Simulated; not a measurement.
# CBr, PBE: a self-consistent calculation at fixed positions

Program: an electronic-structure code (development build), plane waves with its own PAW datasets. The cell is a known structure type with other elements put in, at an estimated volume. It was generated, and needn't be a real material.

## Input

Lengths are in Å, energies in eV and positions fractional. Keys for the starting density, mixing and convergence are left out.

```yaml
crystal:
  lattice:
    - [0.0, 2.924805, 2.924805]
    - [2.924805, 0.0, 2.924805]
    - [2.924805, 2.924805, 0.0]
  atoms:
    - { symbol: C, position: [0.0, 0.0, 0.0] }
    - { symbol: Br, position: [0.5, 0.5, 0.5] }
kpoints:
  mp_grid: { grid: [5, 5, 5], shift: [0.0, 0.0, 0.0] }
magnetization:
  spin_polarized: false
scf:
  occupations: { method: gaussian, width: 0.0124 }
  lower_state_search: "off"
hamiltonian:
  pseudopotentials: { kind: paw }
  xc: pbe
basis:
  ecutwfc: 420
```

## Result

- Free energy: -3027.7741 eV per cell, -1513.8870 eV per atom (its zero depends on the PAW datasets)
- Energy extrapolated to zero smearing: -3027.7735 eV per cell
- Valence electrons: 11
- k-points at the start of the run: 10
- Spin: not polarised

Electrons near each atom are the smooth valence density's integral over a sphere (radii in Å: C 1.06, Br 1.40). The spheres may overlap, only waves up to 11 Å⁻¹ are summed, and the values aren't ionic charges.

| Atom | Electrons |
|---|---|
| C 1 | 2.84 |
| Br 2 | 5.75 |

Long-wave Fourier components of the smooth valence density, as its integral over the cell times exp(-iG·r), in electrons:

| h k l | d, Å | Re | Im |
|---|---|---|---|
| 0 0 1 | 3.377 | -1.01 | 0.00 |
| 0 1 0 | 3.377 | -1.01 | 0.00 |
| 1 0 0 | 3.377 | -1.01 | 0.00 |
| 1 1 1 | 3.377 | -1.01 | 0.00 |
| 0 1 1 | 2.925 | 4.61 | 0.00 |
| 1 0 1 | 2.925 | 4.61 | 0.00 |
| 1 1 0 | 2.925 | 4.61 | 0.00 |
| 0 1 -1 | 2.068 | 1.97 | 0.00 |
| 1 0 -1 | 2.068 | 1.97 | 0.00 |
| 1 1 2 | 2.068 | 1.97 | 0.00 |
| 1 2 1 | 2.068 | 1.97 | 0.00 |
| 1 -1 0 | 2.068 | 1.97 | 0.00 |
| 2 1 1 | 2.068 | 1.97 | 0.00 |
| 0 1 2 | 1.764 | 0.42 | 0.00 |

This state isn't known to be the ground state.
